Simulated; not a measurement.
# La2In2S4C2, PBE: a self-consistent calculation at fixed positions

Program: an electronic-structure code (development build), plane waves with its own PAW datasets. The cell is a known structure type with other elements put in, at an estimated volume. It was generated, and needn't be a real material.

## Input

Lengths are in Å, energies in eV and positions fractional. Keys for the starting density, mixing and convergence are left out.

```yaml
crystal:
  lattice:
    - [4.119362, 0.0, 0.0]
    - [0.0, 4.13112, 0.0]
    - [0.0, 0.0, 12.848653]
  atoms:
    - { symbol: La, position: [0.25, 0.25, 0.09813] }
    - { symbol: La, position: [0.75, 0.75, 0.90187] }
    - { symbol: In, position: [0.25, 0.25, 0.60748] }
    - { symbol: In, position: [0.75, 0.75, 0.39252] }
    - { symbol: S, position: [0.25, 0.25, 0.4112] }
    - { symbol: S, position: [0.75, 0.75, 0.5888] }
    - { symbol: S, position: [0.25, 0.25, 0.7907] }
    - { symbol: S, position: [0.75, 0.75, 0.2093] }
    - { symbol: C, position: [0.75, 0.25, 0.0] }
    - { symbol: C, position: [0.25, 0.75, 0.0] }
kpoints:
  mp_grid: { grid: [5, 4, 2], shift: [0.0, 0.5, 0.0] }
magnetization:
  spin_polarized: false
scf:
  occupations: { method: fermi_dirac }
  lower_state_search: "off"
hamiltonian:
  pseudopotentials: { kind: paw }
  xc: pbe
basis:
  ecutwfc: 420
```

## Result

- Free energy: -27807.9126 eV per cell, -2780.7913 eV per atom (its zero depends on the PAW datasets)
- Energy extrapolated to zero smearing: -27807.8282 eV per cell
- Valence electrons: 80
- k-points at the start of the run: 12
- Spin: not polarised

Electrons near each atom are the smooth valence density's integral over a sphere (radii in Å: La 1.40, In 1.40, S 1.32, C 1.06). The spheres may overlap, only waves up to 11 Å⁻¹ are summed, and the values aren't ionic charges.

| Atom | Electrons |
|---|---|
| La 1 | 8.41 |
| La 2 | 8.41 |
| In 3 | 11.39 |
| In 4 | 11.39 |
| S 5 | 5.26 |
| S 6 | 5.26 |
| S 7 | 5.30 |
| S 8 | 5.30 |
| C 9 | 3.55 |
| C 10 | 3.55 |

Long-wave Fourier components of the smooth valence density, as its integral over the cell times exp(-iG·r), in electrons:

| h k l | d, Å | Re | Im |
|---|---|---|---|
| 0 0 1 | 12.849 | -1.70 | 0.00 |
| 0 0 2 | 6.424 | 13.4 | 0.00 |
| 0 0 3 | 4.283 | 6.35 | 0.00 |
| 0 1 1 | 3.933 | 8.01 | 0.00 |
| 0 1 -1 | 3.933 | -8.01 | 0.00 |
| 1 0 1 | 3.923 | 8.00 | 0.00 |
| 1 0 -1 | 3.923 | -8.00 | 0.00 |
| 0 1 2 | 3.475 | -16.8 | 0.00 |
| 0 1 -2 | 3.475 | 16.8 | 0.00 |
| 1 0 2 | 3.468 | -16.8 | 0.00 |
| 1 0 -2 | 3.468 | 16.8 | 0.00 |
| 0 0 4 | 3.212 | -16.6 | 0.00 |
| 0 1 3 | 2.973 | -3.37 | 0.00 |
| 0 1 -3 | 2.973 | 3.37 | 0.00 |

This state isn't known to be the ground state.
